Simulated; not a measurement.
# I3, a composed functional: a self-consistent calculation at fixed positions

Program: an electronic-structure code (development build), plane waves with its own PAW datasets. The cell is a crystal's, with a point defect. It was generated, and needn't be a real material.

## Input

Lengths are in Å, energies in eV and positions fractional. Keys for the starting density, mixing and convergence are left out.

```yaml
crystal:
  lattice:
    - [5.406377, -0.017214, -0.016473]
    - [-0.017214, 5.415672, -0.00554]
    - [-0.016473, -0.00554, 5.392438]
  atoms:
    - { symbol: I, position: [0.993572, 0.486342, 0.487693] }
    - { symbol: I, position: [0.509919, 0.000677, 0.491026] }
    - { symbol: I, position: [0.508023, 0.510424, 0.987471] }
kpoints:
  mp_grid: { grid: [4, 4, 4], shift: [0.0, 0.0, 0.0] }
magnetization:
  spin_polarized: false
scf:
  occupations: { method: fermi_dirac }
  lower_state_search: "off"
hamiltonian:
  pseudopotentials: { kind: paw }
  xc: { exchange: slater, correlation: pbe }
basis:
  ecutwfc: 420
```

## Result

- Free energy: -21882.9011 eV per cell, -7294.3004 eV per atom (its zero depends on the PAW datasets)
- Energy extrapolated to zero smearing: -21882.7823 eV per cell
- Valence electrons: 51
- k-points at the start of the run: 36
- Spin: not polarised

Electrons near each atom are the smooth valence density's integral over a sphere (radii in Å: I 1.40). The spheres may overlap, only waves up to 11 Å⁻¹ are summed, and the values aren't ionic charges.

| Atom | Electrons |
|---|---|
| I 1 | 14.81 |
| I 2 | 14.81 |
| I 3 | 14.81 |

Long-wave Fourier components of the smooth valence density, as its integral over the cell times exp(-iG·r), in electrons:

| h k l | d, Å | Re | Im |
|---|---|---|---|
| 0 1 0 | 5.416 | -14.0 | -0.35 |
| 1 0 0 | 5.406 | -14.0 | 2.16 |
| 0 0 1 | 5.392 | -14.0 | -0.77 |
| 1 -1 0 | 3.838 | -12.0 | 1.42 |
| 1 0 -1 | 3.830 | -11.9 | 0.56 |
| 0 1 -1 | 3.825 | -11.8 | 2.54 |
| 0 1 1 | 3.817 | -12.1 | 1.16 |
| 1 1 0 | 3.814 | -11.9 | -2.09 |
| 1 0 1 | 3.806 | -11.8 | -1.81 |
| 1 -1 -1 | 3.131 | 30.9 | -3.12 |
| 1 -1 1 | 3.123 | 31.0 | 1.28 |
| 1 1 -1 | 3.122 | 30.8 | -2.77 |
| 1 1 1 | 3.105 | 30.7 | 1.59 |
| 0 2 0 | 2.708 | 27.2 | 0.29 |

This state isn't known to be the ground state.
